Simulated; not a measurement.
# Fe2Bi4S8, PBE +U: a self-consistent calculation at fixed positions

Program: an electronic-structure code (development build), plane waves with its own PAW datasets. The cell is a known structure type with other elements put in, at an estimated volume. It was generated, and needn't be a real material.

## Input

Lengths are in Å, energies in eV and positions fractional. Keys for the starting density, mixing and convergence are left out.

```yaml
crystal:
  lattice:
    - [0.0, 7.48559035, 0.0]
    - [6.48264702, 0.0, 0.0]
    - [-3.22996577, 1.87139759, -6.50550387]
  atoms:
    - { symbol: Fe, position: [0.0, 0.0, 0.0], spin: 4.0 }
    - { symbol: Fe, position: [0.5, 0.0, 0.0], spin: 4.0 }
    - { symbol: Bi, position: [0.125, 0.75, 0.5], spin: 0.0 }
    - { symbol: Bi, position: [0.625, 0.75, 0.5], spin: 0.0 }
    - { symbol: Bi, position: [0.375, 0.25, 0.5], spin: 0.0 }
    - { symbol: Bi, position: [0.875, 0.25, 0.5], spin: 0.0 }
    - { symbol: S, position: [0.1875, 0.95833, 0.25], spin: 0.0 }
    - { symbol: S, position: [0.6875, 0.95833, 0.25], spin: 0.0 }
    - { symbol: S, position: [0.3125, 0.04167, 0.75], spin: 0.0 }
    - { symbol: S, position: [0.8125, 0.04167, 0.75], spin: 0.0 }
    - { symbol: S, position: [0.4375, 0.45833, 0.25], spin: 0.0 }
    - { symbol: S, position: [0.9375, 0.45833, 0.25], spin: 0.0 }
    - { symbol: S, position: [0.0625, 0.54167, 0.75], spin: 0.0 }
    - { symbol: S, position: [0.5625, 0.54167, 0.75], spin: 0.0 }
kpoints:
  mp_grid: { grid: [3, 3, 3], shift: [0.0, 0.0, 0.0] }
magnetization:
  spin_polarized: true
scf:
  occupations: { method: fermi_dirac }
  lower_state_search: full
hamiltonian:
  pseudopotentials: { kind: paw }
  xc: pbe
  hubbard:
    projectors: all-electron-ortho-atomic
    sites:
      - { species: Fe, l: d, u_eff: 3.94 }
      - { species: S, l: p, u_eff: 0.0 }
    v: [{ species: [Fe, S], l: [d, p], v: 0.23, r_cut: 3.244 }]
basis:
  ecutwfc: 420
```

## Result

- Free energy: -65762.3193 eV per cell, -4697.3085 eV per atom (its zero depends on the PAW datasets)
- Energy extrapolated to zero smearing: -65762.3178 eV per cell
- Valence electrons: 140
- k-points at the start of the run: 14 (the crystal's symmetry wasn't imposed)
- Spin: collinear
- Total spin moment of the cell: about 0.0 μB

Electrons near each atom are the smooth valence density's integral over a sphere (radii in Å: Fe 1.40, Bi 1.40, S 1.32). The spheres may overlap, only waves up to 11 Å⁻¹ are summed, and the values aren't ionic charges. The spin moments are the program's own, from other spheres that don't overlap.

| Atom | Electrons | Spin moment, μB |
|---|---|---|
| Fe 1 | 14.83 | -3.59 |
| Fe 2 | 14.83 | 3.59 |
| Bi 3 | 12.81 | 0.01 |
| Bi 4 | 12.81 | -0.01 |
| Bi 5 | 12.81 | -0.01 |
| Bi 6 | 12.81 | 0.01 |
| S 7 | 5.37 | 0.01 |
| S 8 | 5.37 | -0.01 |
| S 9 | 5.37 | -0.01 |
| S 10 | 5.37 | 0.01 |
| S 11 | 5.32 | 0.02 |
| S 12 | 5.32 | -0.02 |
| S 13 | 5.32 | -0.02 |
| S 14 | 5.32 | 0.02 |

Long-wave Fourier components of the smooth valence density, as its integral over the cell times exp(-iG·r), in electrons:

| h k l | d, Å | Re | Im |
|---|---|---|---|
| 0 0 1 | 6.505 | -21.4 | 0.00 |
| 0 1 0 | 5.806 | 28.3 | 0.00 |
| 0 1 -1 | 5.798 | 28.5 | 0.00 |
| 0 1 1 | 3.608 | 24.5 | 0.00 |
| 0 1 -2 | 3.602 | 24.3 | 0.00 |
| 2 0 1 | 3.597 | 24.5 | 0.00 |
| 2 0 0 | 3.597 | 24.5 | 0.00 |
| 0 0 2 | 3.253 | 33.3 | 0.00 |
| 2 -1 1 | 3.241 | 45.5 | 0.00 |
| 2 1 0 | 3.241 | 45.5 | 0.00 |
| 0 2 -1 | 3.241 | 45.6 | 0.00 |
| 0 2 0 | 2.903 | 9.31 | 0.00 |
| 2 1 1 | 2.902 | -25.4 | 0.00 |
| 2 -1 0 | 2.902 | -25.4 | 0.00 |

This state isn't known to be the ground state.
